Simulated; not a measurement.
# HoNi2Si2, r2SCAN with spin-orbit coupling: a self-consistent calculation at fixed positions

Program: an electronic-structure code (development build), plane waves with its own PAW datasets. The cell is a known structure type with other elements put in, at an estimated volume. It was generated, and needn't be a real material.

## Input

Lengths are in Å, energies in eV and positions fractional. Keys for the starting density, mixing and convergence are left out.

```yaml
crystal:
  lattice:
    - [0.0, 3.910453, 0.0]
    - [3.910453, 0.0, 0.0]
    - [1.955226, 1.955226, -4.816236]
  atoms:
    - { symbol: Ho, position: [0.0, 0.0, 0.0], spin: 4, spin_axis: [0.35207, 0.35207, -0.86724] }
    - { symbol: Ni, position: [0.75, 0.25, 0.5], spin: -2, spin_axis: [0.35207, 0.35207, -0.86724] }
    - { symbol: Ni, position: [0.25, 0.75, 0.5], spin: 2, spin_axis: [0.35207, 0.35207, -0.86724] }
    - { symbol: Si, position: [0.377, 0.377, 0.246] }
    - { symbol: Si, position: [0.623, 0.623, 0.754] }
kpoints:
  mp_grid: { grid: [5, 5, 4], shift: [0.0, 0.0, 0.5] }
magnetization:
  noncollinear: true
  spin_orbit: true
scf:
  occupations: { method: fermi_dirac }
hamiltonian:
  pseudopotentials: { kind: paw_fr }
  xc: r2scan
basis:
  ecutwfc: 500
```

## Result

- Free energy: -24280.4260 eV per cell, -4856.0852 eV per atom (its zero depends on the PAW datasets)
- Energy extrapolated to zero smearing: -24280.3677 eV per cell
- Valence electrons: 65
- k-points at the start of the run: 60
- Spin: spinor wavefunctions
- Total spin moment of the cell: about (1.4, 1.4, -3.6) μB

Electrons near each atom are the smooth valence density's integral over a sphere (radii in Å: Ho 1.40, Ni 1.38, Si 1.40). The spheres may overlap, only waves up to 11 Å⁻¹ are summed, and the values aren't ionic charges. The spin moments are the program's own, under a smooth weight round each atom that overlaps its neighbours', so an atom can show some of a neighbour's spin and they needn't add up to the total.

| Atom | Electrons | Spin moment (x, y, z), μB |
|---|---|---|
| Ho 1 | 18.85 | 1.34, 1.34, -3.30 |
| Ni 2 | 18.07 | 0.03, 0.03, -0.06 |
| Ni 3 | 18.07 | 0.03, 0.03, -0.06 |
| Si 4 | 3.82 | 0.00, 0.00, 0.00 |
| Si 5 | 3.82 | 0.00, 0.00, 0.00 |

Long-wave Fourier components of the smooth valence density, as its integral over the cell times exp(-iG·r), in electrons:

| h k l | d, Å | Re | Im |
|---|---|---|---|
| 0 0 1 | 4.816 | -14.8 | 0.00 |
| 0 1 0 | 3.623 | 12.6 | 0.00 |
| 1 0 0 | 3.623 | 12.6 | 0.00 |
| 0 1 1 | 3.623 | 12.6 | 0.00 |
| 1 0 1 | 3.623 | 12.6 | 0.00 |
| 1 -1 0 | 2.765 | -11.9 | 0.00 |
| 1 1 1 | 2.765 | -11.9 | 0.00 |
| 0 1 -1 | 2.482 | 12.2 | 0.00 |
| 1 0 -1 | 2.482 | 12.2 | 0.00 |
| 0 1 2 | 2.482 | 12.2 | 0.00 |
| 1 0 2 | 2.482 | 12.2 | 0.00 |
| 0 0 2 | 2.408 | 34.3 | 0.00 |
| 1 1 0 | 2.398 | 35.2 | 0.00 |
| 1 -1 1 | 2.398 | 35.2 | 0.00 |

This state isn't known to be the ground state. An open f shell has many self-consistent states, and a run often ends in a higher one.
